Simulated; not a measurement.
# KSmS2Cu4Si2Zr3, PBE: a self-consistent calculation at fixed positions

Program: an electronic-structure code (development build), plane waves with its own PAW datasets. The cell is a stack of two films. It was generated, and needn't be a real material.

## Input

Lengths are in Å, energies in eV and positions fractional. Keys for the starting density, mixing and convergence are left out.

```yaml
crystal:
  lattice:
    - [6.954867, -0.057112, -0.06873]
    - [-0.514671, -4.118602, 0.084615]
    - [-0.090982, -0.185331, 9.473838]
  atoms:
    - { symbol: K, position: [0.630816, 0.800495, 0.367858] }
    - { symbol: Sm, position: [0.173917, 0.098537, 0.161762] }
    - { symbol: S, position: [0.406088, 0.695974, 0.052934] }
    - { symbol: S, position: [0.943447, 0.464698, 0.265892] }
    - { symbol: Cu, position: [0.75628, 0.705849, 0.933033] }
    - { symbol: Cu, position: [0.854016, 0.193159, 0.786723] }
    - { symbol: Cu, position: [0.485006, 0.190385, 0.920309] }
    - { symbol: Cu, position: [0.364045, 0.188447, 0.516836] }
    - { symbol: Si, position: [0.746573, 0.214376, 0.569983] }
    - { symbol: Si, position: [0.240003, 0.215523, 0.747017] }
    - { symbol: Zr, position: [0.03114, 0.67134, 0.600812] }
    - { symbol: Zr, position: [0.14628, 0.711733, 0.920766] }
    - { symbol: Zr, position: [0.512479, 0.683222, 0.70148] }
kpoints:
  mp_grid: { grid: [3, 5, 2], shift: [0.0, 0.5, 0.5] }
magnetization:
  spin_polarized: false
scf:
  occupations: { method: fermi_dirac }
  lower_state_search: "off"
hamiltonian:
  pseudopotentials: { kind: paw }
  xc: pbe
basis:
  ecutwfc: 420
```

## Result

- Free energy: -51908.1116 eV per cell, -3992.9317 eV per atom (its zero depends on the PAW datasets)
- Energy extrapolated to zero smearing: -51907.6475 eV per cell
- Valence electrons: 157
- k-points at the start of the run: 15
- Spin: not polarised

Electrons near each atom are the smooth valence density's integral over a sphere (radii in Å: K 1.40, Sm 1.40, S 1.32, Cu 1.40, Si 1.40, Zr 1.40). The spheres may overlap, only waves up to 11 Å⁻¹ are summed, and the values aren't ionic charges.

| Atom | Electrons |
|---|---|
| K 1 | 8.00 |
| Sm 2 | 13.83 |
| S 3 | 5.68 |
| S 4 | 5.26 |
| Cu 5 | 18.41 |
| Cu 6 | 18.69 |
| Cu 7 | 18.62 |
| Cu 8 | 18.46 |
| Si 9 | 3.54 |
| Si 10 | 3.66 |
| Zr 11 | 9.92 |
| Zr 12 | 10.44 |
| Zr 13 | 9.99 |

Long-wave Fourier components of the smooth valence density, as its integral over the cell times exp(-iG·r), in electrons:

| h k l | d, Å | Re | Im |
|---|---|---|---|
| 0 0 1 | 9.467 | 19.9 | 37.6 |
| 1 0 0 | 6.908 | -10.1 | 0.03 |
| 1 0 -1 | 5.620 | 19.9 | 14.6 |
| 1 0 1 | 5.542 | -15.7 | 6.35 |
| 0 0 2 | 4.734 | 14.2 | 17.1 |
| 0 1 0 | 4.120 | 11.2 | -9.59 |
| 1 0 -2 | 3.932 | 3.75 | -2.39 |
| 1 0 2 | 3.878 | -52.1 | -24.9 |
| 0 1 1 | 3.833 | 5.85 | 6.33 |
| 1 -1 0 | 3.733 | 9.04 | -19.4 |
| 0 1 -1 | 3.725 | -4.38 | 12.0 |
| 1 -1 -1 | 3.525 | 4.36 | 7.13 |
| 2 0 0 | 3.454 | -1.01 | 15.2 |
| 1 -1 1 | 3.423 | -1.30 | -14.5 |

This state isn't known to be the ground state.
